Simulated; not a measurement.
# RuV, a composed functional: a self-consistent calculation at fixed positions

Program: an electronic-structure code (development build), plane waves with its own PAW datasets. The cell is a known structure type with other elements put in, at an estimated volume. It was generated, and needn't be a real material.

## Input

Lengths are in Å, energies in eV and positions fractional. Keys for the starting density, mixing and convergence are left out.

```yaml
crystal:
  lattice:
    - [3.102152, 0.0, 0.0]
    - [0.0, 3.102152, 0.0]
    - [0.0, 0.0, 3.102152]
  atoms:
    - { symbol: Ru, position: [0.5, 0.5, 0.5] }
    - { symbol: V, position: [0.0, 0.0, 0.0] }
kpoints:
  mp_grid: { grid: [4, 4, 4], shift: [0, 0, 0] }
magnetization:
  spin_polarized: false
scf:
  occupations: { method: gaussian, width: 0.1529 }
hamiltonian:
  pseudopotentials: { kind: paw }
  xc: { preset: r2scan0, exx: 0.211 }
basis:
  ecutwfc: 500
```

## Result

The hybrid ran on the mesh above. Its free energy and density were then corrected to a 6×6×6 mesh, by adding the change that an r2SCAN run showed between the two meshes.

- Free energy: -8804.6131 eV per cell, -4402.3066 eV per atom (its zero depends on the PAW datasets)
- Valence electrons: 29
- k-points at the start of the run: 10
- Spin: not polarised

Electrons near each atom are the smooth valence density's integral over a sphere (radii in Å: Ru 1.40, V 1.40). The spheres may overlap, only waves up to 11 Å⁻¹ are summed, and the values aren't ionic charges.

| Atom | Electrons |
|---|---|
| Ru 1 | 15.16 |
| V 2 | 12.18 |

Long-wave Fourier components of the smooth valence density, as its integral over the cell times exp(-iG·r), in electrons:

| h k l | d, Å | Re | Im |
|---|---|---|---|
| 0 0 1 | 3.102 | -1.48 | 0.00 |
| 0 1 0 | 3.102 | -1.48 | 0.00 |
| 1 0 0 | 3.102 | -1.48 | 0.00 |
| 0 1 1 | 2.194 | 12.8 | 0.00 |
| 0 1 -1 | 2.194 | 12.8 | 0.00 |
| 1 0 1 | 2.194 | 12.8 | 0.00 |
| 1 0 -1 | 2.194 | 12.8 | 0.00 |
| 1 1 0 | 2.194 | 12.8 | 0.00 |
| 1 -1 0 | 2.194 | 12.8 | 0.00 |
| 1 1 1 | 1.791 | 0.25 | 0.00 |
| 1 1 -1 | 1.791 | 0.25 | 0.00 |
| 1 -1 1 | 1.791 | 0.25 | 0.00 |
| 1 -1 -1 | 1.791 | 0.25 | 0.00 |
| 0 0 2 | 1.551 | 7.20 | 0.00 |

A later search on this cell and these settings reached a state 16 meV per atom lower, so the state above isn't the ground state.
